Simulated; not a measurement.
# SrSnHGa, PBE: a self-consistent calculation at fixed positions

Program: an electronic-structure code (development build), plane waves with its own PAW datasets. The cell is strained, with displaced atoms. It was generated, and needn't be a real material.

## Input

Lengths are in Å, energies in eV and positions fractional. Keys for the starting density, mixing and convergence are left out.

```yaml
crystal:
  lattice:
    - [4.284, 0.080405, 0.109426]
    - [-2.072368, 3.85483, -0.000537]
    - [0.126715, 0.072441, 5.088497]
  atoms:
    - { symbol: Sr, position: [0.968507, 0.955596, 0.99325] }
    - { symbol: Sn, position: [0.350444, 0.681364, 0.463455] }
    - { symbol: H, position: [0.663247, 0.345488, 0.943001] }
    - { symbol: Ga, position: [0.699161, 0.291134, 0.628911] }
kpoints:
  mp_grid: { grid: [5, 5, 4], shift: [0.5, 0.0, 0.5] }
magnetization:
  spin_polarized: false
scf:
  occupations: { method: fermi_dirac, width: 0.0152 }
  lower_state_search: "off"
hamiltonian:
  pseudopotentials: { kind: paw }
  xc: pbe
basis:
  ecutwfc: 420
```

## Result

- Free energy: -13368.6661 eV per cell, -3342.1665 eV per atom (its zero depends on the PAW datasets)
- Energy extrapolated to zero smearing: -13368.6661 eV per cell
- Valence electrons: 38
- k-points at the start of the run: 50
- Spin: not polarised

Electrons near each atom are the smooth valence density's integral over a sphere (radii in Å: Sr 1.40, Sn 1.40, H 0.66, Ga 1.40). The spheres may overlap, only waves up to 11 Å⁻¹ are summed, and the values aren't ionic charges.

| Atom | Electrons |
|---|---|
| Sr 1 | 8.07 |
| Sn 2 | 12.41 |
| H 3 | 0.69 |
| Ga 4 | 12.31 |

Long-wave Fourier components of the smooth valence density, as its integral over the cell times exp(-iG·r), in electrons:

| h k l | d, Å | Re | Im |
|---|---|---|---|
| 0 0 1 | 5.082 | -10.7 | 6.17 |
| 0 1 0 | 3.892 | -1.55 | 0.10 |
| 1 0 0 | 3.807 | -3.72 | 3.61 |
| 1 -1 0 | 3.694 | -7.75 | 1.72 |
| 1 0 1 | 3.134 | 3.03 | 1.25 |
| 0 1 1 | 3.131 | 17.8 | -1.36 |
| 0 1 -1 | 3.051 | 0.78 | 0.37 |
| 1 -1 1 | 3.032 | 19.0 | -9.05 |
| 1 0 -1 | 2.966 | 18.7 | 2.73 |
| 1 -1 -1 | 2.946 | 7.79 | 0.06 |
| 0 0 2 | 2.541 | 9.91 | -4.46 |
| 1 1 0 | 2.254 | 16.7 | 0.60 |
| 1 -2 0 | 2.184 | 14.4 | -5.39 |
| 1 0 2 | 2.172 | 8.34 | -2.76 |

This state isn't known to be the ground state.
